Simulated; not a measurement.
# Hg4S4Cl4Ni4, r2SCAN: a self-consistent calculation at fixed positions

Program: an electronic-structure code (development build), plane waves with its own PAW datasets. The cell is a known structure type with other elements put in, at an estimated volume. It was generated, and needn't be a real material.

## Input

Lengths are in Å, energies in eV and positions fractional. Keys for the starting density, mixing and convergence are left out.

```yaml
crystal:
  lattice:
    - [9.875973, 0.0, 0.0]
    - [0.0, 8.845524, 0.0]
    - [0.0, 0.0, 4.099023]
  atoms:
    - { symbol: Hg, position: [0.25, 0.7172, 0.5] }
    - { symbol: Hg, position: [0.75, 0.2828, 0.5] }
    - { symbol: S, position: [0.0072, 0.7238, 0.5] }
    - { symbol: S, position: [0.9928, 0.2762, 0.5] }
    - { symbol: S, position: [0.5072, 0.2762, 0.5] }
    - { symbol: S, position: [0.4928, 0.7238, 0.5] }
    - { symbol: Hg, position: [0.5, 0.5, 0.5] }
    - { symbol: Hg, position: [0.0, 0.5, 0.5] }
    - { symbol: Cl, position: [0.25, 0.0495, 0.0] }
    - { symbol: Cl, position: [0.75, 0.9505, 0.0] }
    - { symbol: Cl, position: [0.25, 0.4743, 0.0] }
    - { symbol: Cl, position: [0.75, 0.5257, 0.0] }
    - { symbol: Ni, position: [0.0825, 0.3032, 0.0] }
    - { symbol: Ni, position: [0.9175, 0.6968, 0.0] }
    - { symbol: Ni, position: [0.5825, 0.6968, 0.0] }
    - { symbol: Ni, position: [0.4175, 0.3032, 0.0] }
kpoints:
  mp_grid: { grid: [2, 2, 5], shift: [0.5, 0.5, 0.0] }
magnetization:
  spin_polarized: false
scf:
  occupations: { method: gaussian, width: 0.0527 }
  lower_state_search: "off"
hamiltonian:
  pseudopotentials: { kind: paw }
  xc: r2scan
basis:
  ecutwfc: 500
```

## Result

- Free energy: -86644.9333 eV per cell, -5415.3083 eV per atom (its zero depends on the PAW datasets)
- Energy extrapolated to zero smearing: -86644.9132 eV per cell
- Valence electrons: 204
- k-points at the start of the run: 3
- Spin: not polarised

Electrons near each atom are the smooth valence density's integral over a sphere (radii in Å: Hg 1.40, S 1.32, Cl 1.28, Ni 1.38). The spheres may overlap, only waves up to 11 Å⁻¹ are summed, and the values aren't ionic charges.

| Atom | Electrons |
|---|---|
| Hg 1 | 18.63 |
| Hg 2 | 18.63 |
| S 3 | 6.11 |
| S 4 | 6.11 |
| S 5 | 6.11 |
| S 6 | 6.11 |
| Hg 7 | 19.61 |
| Hg 8 | 19.61 |
| Cl 9 | 6.10 |
| Cl 10 | 6.10 |
| Cl 11 | 6.36 |
| Cl 12 | 6.36 |
| Ni 13 | 17.66 |
| Ni 14 | 17.66 |
| Ni 15 | 17.66 |
| Ni 16 | 17.66 |

Long-wave Fourier components of the smooth valence density, as its integral over the cell times exp(-iG·r), in electrons:

| h k l | d, Å | Re | Im |
|---|---|---|---|
| 0 1 0 | 8.845 | -71.4 | 0.00 |
| 1 1 0 | 6.589 | -1.39 | 0.00 |
| 1 -1 0 | 6.589 | 1.39 | 0.00 |
| 2 0 0 | 4.938 | 28.3 | 0.00 |
| 0 2 0 | 4.423 | -43.3 | 0.00 |
| 2 1 0 | 4.312 | -37.7 | 0.00 |
| 2 -1 0 | 4.312 | -37.7 | 0.00 |
| 0 0 1 | 4.099 | 4.40 | 0.00 |
| 1 2 0 | 4.037 | 3.54 | 0.00 |
| 1 -2 0 | 4.037 | -3.54 | 0.00 |
| 0 1 1 | 3.719 | 17.3 | 0.00 |
| 0 1 -1 | 3.719 | 17.3 | 0.00 |
| 1 1 1 | 3.481 | -58.7 | 0.00 |
| 1 1 -1 | 3.481 | -58.7 | 0.00 |

This state isn't known to be the ground state.
